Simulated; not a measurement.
# Fe2S4, r2SCAN with spin-orbit coupling: a self-consistent calculation at fixed positions

Program: an electronic-structure code (development build), plane waves with its own PAW datasets. The cell matches entry 9013067 of the Crystallography Open Database, at 1.027 times its volume per atom.

## Input

Lengths are in Å, energies in eV and positions fractional. Keys for the starting density, mixing and convergence are left out.

```yaml
crystal:
  lattice:
    - [4.484546, 0.0, 0.0]
    - [0.0, 5.473354, 0.0]
    - [0.0, 0.0, 3.416835]
  atoms:
    - { symbol: Fe, position: [0.0, 0.0, 0.0], spin: 4, spin_axis: [0.0, 0.0, 1.0] }
    - { symbol: Fe, position: [0.5, 0.5, 0.5], spin: 4, spin_axis: [0.0, 0.0, 1.0] }
    - { symbol: S, position: [0.2004, 0.3787, 0.0] }
    - { symbol: S, position: [0.7996, 0.6213, 0.0] }
    - { symbol: S, position: [0.7004, 0.1213, 0.5] }
    - { symbol: S, position: [0.2996, 0.8787, 0.5] }
kpoints:
  mp_grid: { grid: [4, 4, 5], shift: [0.5, 0.5, 0.0] }
magnetization:
  noncollinear: true
  spin_orbit: true
scf:
  occupations: { method: fermi_dirac }
hamiltonian:
  pseudopotentials: { kind: paw_fr }
  xc: r2scan
basis:
  ecutwfc: 500
```

## Result

- Free energy: -12594.4185 eV per cell, -2099.0698 eV per atom (its zero depends on the PAW datasets)
- Energy extrapolated to zero smearing: -12594.4182 eV per cell
- Valence electrons: 56
- k-points at the start of the run: 12
- Spin: spinor wavefunctions, with every site's spin moment under 0.01 μB

Electrons near each atom are the smooth valence density's integral over a sphere (radii in Å: Fe 1.40, S 1.32). The spheres may overlap, only waves up to 11 Å⁻¹ are summed, and the values aren't ionic charges.

| Atom | Electrons |
|---|---|
| Fe 1 | 16.41 |
| Fe 2 | 16.41 |
| S 3 | 5.57 |
| S 4 | 5.57 |
| S 5 | 5.57 |
| S 6 | 5.57 |

Long-wave Fourier components of the smooth valence density, as its integral over the cell times exp(-iG·r), in electrons:

| h k l | d, Å | Re | Im |
|---|---|---|---|
| 1 1 0 | 3.469 | 22.0 | 0.00 |
| 1 -1 0 | 3.469 | 22.0 | 0.00 |
| 0 1 1 | 2.898 | 15.6 | 0.00 |
| 0 1 -1 | 2.898 | 15.6 | 0.00 |
| 0 2 0 | 2.737 | 22.1 | 0.00 |
| 1 0 1 | 2.718 | 24.2 | 0.00 |
| 1 0 -1 | 2.718 | 24.2 | 0.00 |
| 1 1 1 | 2.434 | -4.24 | 0.00 |
| 1 1 -1 | 2.434 | -4.24 | 0.00 |
| 1 -1 1 | 2.434 | 4.24 | 0.00 |
| 1 -1 -1 | 2.434 | 4.24 | 0.00 |
| 1 2 0 | 2.336 | 5.61 | 0.00 |
| 1 -2 0 | 2.336 | -5.61 | 0.00 |
| 2 0 0 | 2.242 | 14.3 | 0.00 |

This state isn't known to be the ground state.
